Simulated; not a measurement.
# NiCo2S4, r2SCAN: a self-consistent calculation at fixed positions

Program: an electronic-structure code (development build), plane waves with its own PAW datasets. The cell is a known structure type with other elements put in, at an estimated volume. It was generated, and needn't be a real material.

## Input

Lengths are in Å, energies in eV and positions fractional. Keys for the starting density, mixing and convergence are left out.

```yaml
crystal:
  lattice:
    - [0.0, 3.35336782, 0.0]
    - [5.8242711, 0.0, 0.0]
    - [-2.81205397, 1.6766844, -5.46055727]
  atoms:
    - { symbol: Ni, position: [0.5, 0.5, 0.0] }
    - { symbol: Co, position: [0.242, 0.7673, 0.516] }
    - { symbol: Co, position: [0.758, 0.2327, 0.484] }
    - { symbol: S, position: [0.87, 0.478, 0.26] }
    - { symbol: S, position: [0.13, 0.522, 0.74] }
    - { symbol: S, position: [0.381, 0.942, 0.238] }
    - { symbol: S, position: [0.619, 0.058, 0.762] }
kpoints:
  mp_grid: { grid: [6, 4, 4], shift: [0.5, 0.0, 0.0] }
magnetization:
  spin_polarized: true
scf:
  occupations: { method: cold, width: 0.2054 }
hamiltonian:
  pseudopotentials: { kind: paw }
  xc: r2scan
basis:
  ecutwfc: 500
```

## Result

- Free energy: -19734.0874 eV per cell, -2819.1553 eV per atom (its zero depends on the PAW datasets)
- Energy extrapolated to zero smearing: -19734.0928 eV per cell
- Valence electrons: 76
- k-points at the start of the run: 48
- Spin: collinear
- Total spin moment of the cell: about 1.3 μB

Electrons near each atom are the smooth valence density's integral over a sphere (radii in Å: Ni 1.38, Co 1.39, S 1.32). The spheres may overlap, only waves up to 11 Å⁻¹ are summed, and the values aren't ionic charges. The spin moments are the program's own, from other spheres that don't overlap.

| Atom | Electrons | Spin moment, μB |
|---|---|---|
| Ni 1 | 17.84 | 0.92 |
| Co 2 | 16.75 | 0.04 |
| Co 3 | 16.75 | 0.04 |
| S 4 | 5.44 | 0.06 |
| S 5 | 5.44 | 0.06 |
| S 6 | 5.35 | 0.05 |
| S 7 | 5.35 | 0.05 |

Long-wave Fourier components of the smooth valence density, as the integral over the cell of the density times exp(-iG·r), in electrons:

| h k l | d, Å | Re | Im |
|---|---|---|---|
| 0 0 1 | 5.461 | -14.0 | 0.00 |
| 0 1 0 | 5.178 | -13.3 | 0.00 |
| 0 1 -1 | 5.100 | -17.1 | 0.00 |
| 1 0 0 | 3.206 | -12.9 | 0.00 |
| 1 0 1 | 3.206 | -12.9 | 0.00 |
| 0 1 1 | 3.113 | -17.2 | 0.00 |
| 0 1 -2 | 3.062 | -16.0 | 0.00 |
| 0 2 -1 | 2.912 | 33.3 | 0.00 |
| 1 1 0 | 2.906 | 33.0 | 0.00 |
| 1 -1 1 | 2.906 | 33.0 | 0.00 |
| 0 0 2 | 2.730 | 27.8 | 0.00 |
| 0 2 0 | 2.589 | -3.47 | 0.00 |
| 1 1 1 | 2.575 | -16.7 | 0.00 |
| 1 -1 0 | 2.575 | -16.7 | 0.00 |

This state isn't known to be the ground state.
